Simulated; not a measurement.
# Ce2Si2O8, a composed functional: a self-consistent calculation at fixed positions

Program: an electronic-structure code (development build), plane waves with its own PAW datasets. The cell is disordered. It was generated, and needn't be a real material.

## Input

Lengths are in Å, energies in eV and positions fractional. Keys for the starting density, mixing and convergence are left out.

```yaml
crystal:
  lattice:
    - [5.972279, -0.363244, -0.538142]
    - [-0.864981, 6.050703, -0.322295]
    - [-0.130811, -0.395407, 4.679999]
  atoms:
    - { symbol: Ce, position: [0.761888, 0.03245, 0.801673] }
    - { symbol: Ce, position: [0.526967, 0.496098, 0.994825] }
    - { symbol: Si, position: [0.02631, 0.522028, 0.916323] }
    - { symbol: Si, position: [0.037251, 0.157045, 0.366258] }
    - { symbol: O, position: [0.309859, 0.836562, 0.010839] }
    - { symbol: O, position: [0.034148, 0.641677, 0.515083] }
    - { symbol: O, position: [0.195874, 0.477194, 0.327739] }
    - { symbol: O, position: [0.243947, 0.892736, 0.648897] }
    - { symbol: O, position: [0.631776, 0.908371, 0.267469] }
    - { symbol: O, position: [0.360854, 0.159672, 0.555694] }
    - { symbol: O, position: [0.740351, 0.606385, 0.544529] }
    - { symbol: O, position: [0.27342, 0.112461, 0.092941] }
kpoints:
  mp_grid: { grid: [3, 3, 4], shift: [0.0, 0.5, 0.5] }
magnetization:
  spin_polarized: false
scf:
  occupations: { method: fermi_dirac, width: 0.0503 }
  lower_state_search: "off"
hamiltonian:
  pseudopotentials: { kind: paw }
  xc: { exchange: pbe, correlation: lyp }
basis:
  ecutwfc: 420
```

## Result

- Free energy: -18942.9808 eV per cell, -1578.5817 eV per atom (its zero depends on the PAW datasets)
- Energy extrapolated to zero smearing: -18942.9232 eV per cell
- Valence electrons: 80
- k-points at the start of the run: 18
- Spin: not polarised

Electrons near each atom are the smooth valence density's integral over a sphere (radii in Å: Ce 1.40, Si 1.40, O 0.95). The spheres may overlap, only waves up to 11 Å⁻¹ are summed, and the values aren't ionic charges.

| Atom | Electrons |
|---|---|
| Ce 1 | 9.28 |
| Ce 2 | 9.21 |
| Si 3 | 3.16 |
| Si 4 | 3.34 |
| O 5 | 5.40 |
| O 6 | 5.43 |
| O 7 | 5.55 |
| O 8 | 5.35 |
| O 9 | 5.49 |
| O 10 | 5.49 |
| O 11 | 5.49 |
| O 12 | 5.48 |

Long-wave Fourier components of the smooth valence density, as its integral over the cell times exp(-iG·r), in electrons:

| h k l | d, Å | Re | Im |
|---|---|---|---|
| 0 1 0 | 5.928 | 4.32 | 5.81 |
| 1 0 0 | 5.832 | -5.85 | -7.79 |
| 1 -1 0 | 4.688 | -0.35 | -3.51 |
| 0 0 1 | 4.611 | -1.41 | 1.55 |
| 0 1 -1 | 3.954 | 4.29 | -7.22 |
| 1 0 -1 | 3.895 | -4.33 | -2.92 |
| 1 1 0 | 3.774 | -7.92 | -0.38 |
| 1 0 1 | 3.391 | -13.8 | 0.52 |
| 0 1 1 | 3.390 | 2.37 | 1.43 |
| 1 -1 1 | 3.305 | 9.97 | 3.55 |
| 1 -1 -1 | 3.269 | -5.74 | 8.24 |
| 1 1 -1 | 3.241 | 12.1 | -13.8 |
| 0 2 0 | 2.964 | 13.0 | -6.20 |
| 2 0 0 | 2.916 | -15.0 | -2.51 |

This state isn't known to be the ground state.
